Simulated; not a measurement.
# CsBr, PBE: a self-consistent calculation at fixed positions

Program: an electronic-structure code (development build), plane waves with its own PAW datasets. The cell is a known structure type with other elements put in, at an estimated volume. It was generated, and needn't be a real material.

## Input

Lengths are in Å, energies in eV and positions fractional. Keys for the starting density, mixing and convergence are left out.

```yaml
crystal:
  lattice:
    - [0.0, 3.639508, 3.639508]
    - [3.639508, 0.0, 3.639508]
    - [3.639508, 3.639508, 0.0]
  atoms:
    - { symbol: Cs, position: [0.0, 0.0, 0.0] }
    - { symbol: Br, position: [0.5, 0.5, 0.5] }
kpoints:
  mp_grid: { grid: [4, 4, 4], shift: [0.0, 0.0, 0.0] }
magnetization:
  spin_polarized: false
scf:
  occupations: { method: fermi_dirac }
  lower_state_search: "off"
hamiltonian:
  pseudopotentials: { kind: paw }
  xc: pbe
basis:
  ecutwfc: 420
```

## Result

- Free energy: -8457.5556 eV per cell, -4228.7778 eV per atom (its zero depends on the PAW datasets)
- Energy extrapolated to zero smearing: -8457.5556 eV per cell
- Valence electrons: 16
- k-points at the start of the run: 8
- Spin: not polarised

Electrons near each atom are the smooth valence density's integral over a sphere (radii in Å: Cs 1.40, Br 1.40). The spheres may overlap, only waves up to 11 Å⁻¹ are summed, and the values aren't ionic charges.

| Atom | Electrons |
|---|---|
| Cs 1 | 6.69 |
| Br 2 | 6.09 |

Long-wave Fourier components of the smooth valence density, as its integral over the cell times exp(-iG·r), in electrons:

| h k l | d, Å | Re | Im |
|---|---|---|---|
| 0 1 0 | 4.202 | 0.32 | 0.00 |
| 1 0 0 | 4.202 | 0.32 | 0.00 |
| 1 1 1 | 4.202 | 0.32 | 0.00 |
| 0 0 1 | 4.202 | 0.32 | 0.00 |
| 1 1 0 | 3.639 | 8.12 | 0.00 |
| 0 1 1 | 3.639 | 8.12 | 0.00 |
| 1 0 1 | 3.639 | 8.12 | 0.00 |
| 0 1 -1 | 2.574 | 4.04 | 0.00 |
| 1 0 -1 | 2.574 | 4.04 | 0.00 |
| 1 2 1 | 2.574 | 4.04 | 0.00 |
| 1 -1 0 | 2.574 | 4.04 | 0.00 |
| 2 1 1 | 2.574 | 4.04 | 0.00 |
| 1 1 2 | 2.574 | 4.04 | 0.00 |
| 0 2 1 | 2.195 | -0.03 | 0.00 |

This state isn't known to be the ground state.
